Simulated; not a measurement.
# O6Ge2Cu2, PBE: a self-consistent calculation at fixed positions

Program: an electronic-structure code (development build), plane waves with its own PAW datasets. The cell is a crystal's, with a point defect. It was generated, and needn't be a real material.

## Input

Lengths are in Å, energies in eV and positions fractional. Keys for the starting density, mixing and convergence are left out.

```yaml
crystal:
  lattice:
    - [4.825068, 0.051253, -0.053834]
    - [0.090252, 8.647927, 0.042618]
    - [-0.032916, 0.014798, 2.937337]
  atoms:
    - { symbol: O, position: [0.866929, 0.251316, 0.999328] }
    - { symbol: O, position: [0.125135, 0.746839, 0.993733] }
    - { symbol: Ge, position: [0.278481, 0.086652, 0.492296] }
    - { symbol: O, position: [0.706531, 0.919566, 0.49586] }
    - { symbol: O, position: [0.282113, 0.412397, 0.489972] }
    - { symbol: O, position: [0.713957, 0.584449, 0.496602] }
    - { symbol: O, position: [0.083681, 0.250481, 0.490645] }
    - { symbol: Ge, position: [0.929401, 0.746473, 0.499977] }
    - { symbol: Cu, position: [0.50387, 0.999077, 0.994806] }
    - { symbol: Cu, position: [0.50404, 0.503239, 0.999761] }
kpoints:
  mp_grid: { grid: [4, 2, 6], shift: [0.5, 0.5, 0.5] }
magnetization:
  spin_polarized: false
scf:
  occupations: { method: fermi_dirac, width: 0.0218 }
  lower_state_search: "off"
hamiltonian:
  pseudopotentials: { kind: paw }
  xc: pbe
basis:
  ecutwfc: 420
```

## Result

- Free energy: -25229.8183 eV per cell, -2522.9818 eV per atom (its zero depends on the PAW datasets)
- Energy extrapolated to zero smearing: -25229.8128 eV per cell
- Valence electrons: 102
- k-points at the start of the run: 24
- Spin: not polarised

Electrons near each atom are the smooth valence density's integral over a sphere (radii in Å: O 0.95, Ge 1.40, Cu 1.40). The spheres may overlap, only waves up to 11 Å⁻¹ are summed, and the values aren't ionic charges.

| Atom | Electrons |
|---|---|
| O 1 | 5.30 |
| O 2 | 5.82 |
| Ge 3 | 14.50 |
| O 4 | 5.77 |
| O 5 | 5.47 |
| O 6 | 5.74 |
| O 7 | 5.59 |
| Ge 8 | 14.82 |
| Cu 9 | 19.94 |
| Cu 10 | 18.92 |

Long-wave Fourier components of the smooth valence density, as the integral over the cell of the density times exp(-iG·r), in electrons:

| h k l | d, Å | Re | Im |
|---|---|---|---|
| 0 1 0 | 8.646 | 5.90 | 3.70 |
| 1 0 0 | 4.823 | -17.2 | -2.99 |
| 0 2 0 | 4.323 | 19.3 | -6.61 |
| 1 1 0 | 4.251 | -14.7 | 0.50 |
| 1 -1 0 | 4.175 | 11.5 | -11.0 |
| 1 2 0 | 3.254 | -55.9 | -2.83 |
| 1 -2 0 | 3.186 | -46.4 | -4.15 |
| 0 0 1 | 2.937 | 1.40 | -0.48 |
| 0 3 0 | 2.882 | 1.22 | -9.33 |
| 0 1 1 | 2.789 | -4.87 | -1.71 |
| 0 1 -1 | 2.772 | -3.56 | -2.25 |
| 1 0 -1 | 2.534 | -27.5 | 3.61 |
| 1 3 0 | 2.498 | -19.3 | -4.74 |
| 1 0 1 | 2.484 | -28.2 | 2.95 |

This state isn't known to be the ground state.
